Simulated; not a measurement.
# N3C3H3, a composed functional: a self-consistent calculation at fixed positions

Program: an electronic-structure code (development build), plane waves with its own PAW datasets. The system is an isolated atom, molecule or cluster in a periodic box.

## Input

Lengths are in Å, energies in eV and positions fractional. Keys for the starting density, mixing and convergence are left out.

```yaml
crystal:
  lattice:
    - [10.318958, 0.0, 0.0]
    - [0.0, 10.552713, 0.0]
    - [0.0, 0.0, 11.437311]
  atoms:
    - { symbol: "N", position: [0.392436531, 0.399168531, 0.461389823] }
    - { symbol: C, position: [0.50651086, 0.414146643, 0.40372481] }
    - { symbol: "N", position: [0.59466132, 0.498786613, 0.438215159] }
    - { symbol: C, position: [0.570426676, 0.574129554, 0.53377603] }
    - { symbol: C, position: [0.452519574, 0.554301632, 0.592769869] }
    - { symbol: "N", position: [0.36669101, 0.467134207, 0.549946966] }
    - { symbol: H, position: [0.530063533, 0.358568352, 0.330835541] }
    - { symbol: H, position: [0.63330899, 0.641431648, 0.565156274] }
    - { symbol: H, position: [0.425840882, 0.613107506, 0.669164459] }
kpoints:
  mp_grid: { grid: [1, 1, 1], shift: [0.0, 0.0, 0.0] }
magnetization:
  spin_polarized: false
scf:
  occupations: { method: fermi_dirac }
  lower_state_search: "off"
hamiltonian:
  pseudopotentials: { kind: paw }
  xc:
    exchange: { pbe: { weight: 1.0, kappa: 0.633, mu: 0.19 } }
    correlation: { pbe: { weight: 1.0, beta: 0.0715 } }
basis:
  ecutwfc: 420
```

## Result

- Free energy: -1934.8353 eV per cell, -214.9817 eV per atom (its zero depends on the PAW datasets)
- Energy extrapolated to zero smearing: -1934.8352 eV per cell
- Valence electrons: 30
- k-points at the start of the run: 1
- Spin: not polarised

Electrons near each atom are the smooth valence density's integral over a sphere (radii in Å: N 1.02, C 1.06, H 0.66). The spheres may overlap, only waves up to 11 Å⁻¹ are summed, and the values aren't ionic charges.

| Atom | Electrons |
|---|---|
| N 1 | 5.61 |
| C 2 | 4.98 |
| N 3 | 5.40 |
| C 4 | 4.77 |
| C 5 | 4.73 |
| N 6 | 5.58 |
| H 7 | 0.92 |
| H 8 | 0.95 |
| H 9 | 0.84 |

Long-wave Fourier components of the smooth valence density, as its integral over the cell times exp(-iG·r), in electrons:

| h k l | d, Å | Re | Im |
|---|---|---|---|
| 0 0 1 | 11.437 | -25.8 | -0.46 |
| 0 1 0 | 10.553 | -25.7 | -2.39 |
| 1 0 0 | 10.319 | -24.1 | -2.90 |
| 0 1 1 | 7.756 | 18.5 | 2.27 |
| 0 1 -1 | 7.756 | 26.0 | 1.91 |
| 1 0 1 | 7.662 | 22.6 | 3.26 |
| 1 0 -1 | 7.662 | 18.5 | 1.89 |
| 1 1 0 | 7.378 | 17.6 | 4.15 |
| 1 -1 0 | 7.378 | 23.5 | 0.66 |
| 1 1 1 | 6.200 | -13.4 | -3.84 |
| 1 1 -1 | 6.200 | -16.1 | -3.36 |
| 1 -1 1 | 6.200 | -26.0 | -1.19 |
| 1 -1 -1 | 6.200 | -15.2 | -0.13 |
| 0 0 2 | 5.719 | 16.1 | 0.71 |

This state isn't known to be the ground state.
